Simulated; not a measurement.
# B2Ir3Er, PBE: a self-consistent calculation at fixed positions

Program: an electronic-structure code (development build), plane waves with its own PAW datasets. The cell is strained, with displaced atoms. It was generated, and needn't be a real material.

## Input

Lengths are in Å, energies in eV and positions fractional. Keys for the starting density, mixing and convergence are left out.

```yaml
crystal:
  lattice:
    - [5.252425, -0.015705, -0.007046]
    - [2.639828, -4.520357, -0.008078]
    - [0.067099, -0.0032, -3.037]
  atoms:
    - { symbol: B, position: [0.331397, 0.35243, 0.020067] }
    - { symbol: B, position: [0.655416, 0.649493, 0.036633] }
    - { symbol: Ir, position: [0.569907, 0.506087, 0.552343] }
    - { symbol: Ir, position: [0.005021, 0.535129, 0.461088] }
    - { symbol: Ir, position: [0.521622, 0.000959, 0.488997] }
    - { symbol: Er, position: [0.977168, 0.98406, 0.916985] }
kpoints:
  mp_grid: { grid: [4, 4, 6], shift: [0.5, 0.5, 0.5] }
magnetization:
  spin_polarized: false
scf:
  occupations: { method: fermi_dirac }
  lower_state_search: "off"
hamiltonian:
  pseudopotentials: { kind: paw }
  xc: pbe
basis:
  ecutwfc: 420
```

## Result

- Free energy: -48203.5396 eV per cell, -8033.9233 eV per atom (its zero depends on the PAW datasets)
- Energy extrapolated to zero smearing: -48203.2546 eV per cell
- Valence electrons: 79
- k-points at the start of the run: 48
- Spin: not polarised

Electrons near each atom are the smooth valence density's integral over a sphere (radii in Å: B 1.15, Ir 1.40, Er 1.40). The spheres may overlap, only waves up to 11 Å⁻¹ are summed, and the values aren't ionic charges.

| Atom | Electrons |
|---|---|
| B 1 | 3.34 |
| B 2 | 4.26 |
| Ir 3 | 17.13 |
| Ir 4 | 16.85 |
| Ir 5 | 16.67 |
| Er 6 | 20.41 |

Long-wave Fourier components of the smooth valence density, as its integral over the cell times exp(-iG·r), in electrons:

| h k l | d, Å | Re | Im |
|---|---|---|---|
| 1 1 0 | 4.550 | 1.60 | 3.35 |
| 1 0 0 | 4.527 | 3.63 | 9.53 |
| 0 1 0 | 4.512 | 2.37 | 5.17 |
| 0 0 1 | 3.037 | -13.8 | 6.91 |
| 2 1 0 | 2.626 | 9.08 | 12.3 |
| 1 2 0 | 2.617 | 6.07 | 6.30 |
| 1 -1 0 | 2.604 | 6.19 | -3.11 |
| 1 1 1 | 2.551 | 19.3 | 14.5 |
| 1 0 1 | 2.545 | 15.2 | 0.03 |
| 0 1 1 | 2.522 | 16.9 | 4.44 |
| 0 1 -1 | 2.517 | 17.3 | -6.19 |
| 1 1 -1 | 2.502 | 18.6 | -8.11 |
| 1 0 -1 | 2.500 | 18.8 | -5.27 |
| 2 2 0 | 2.275 | 26.0 | -5.90 |

This state isn't known to be the ground state.
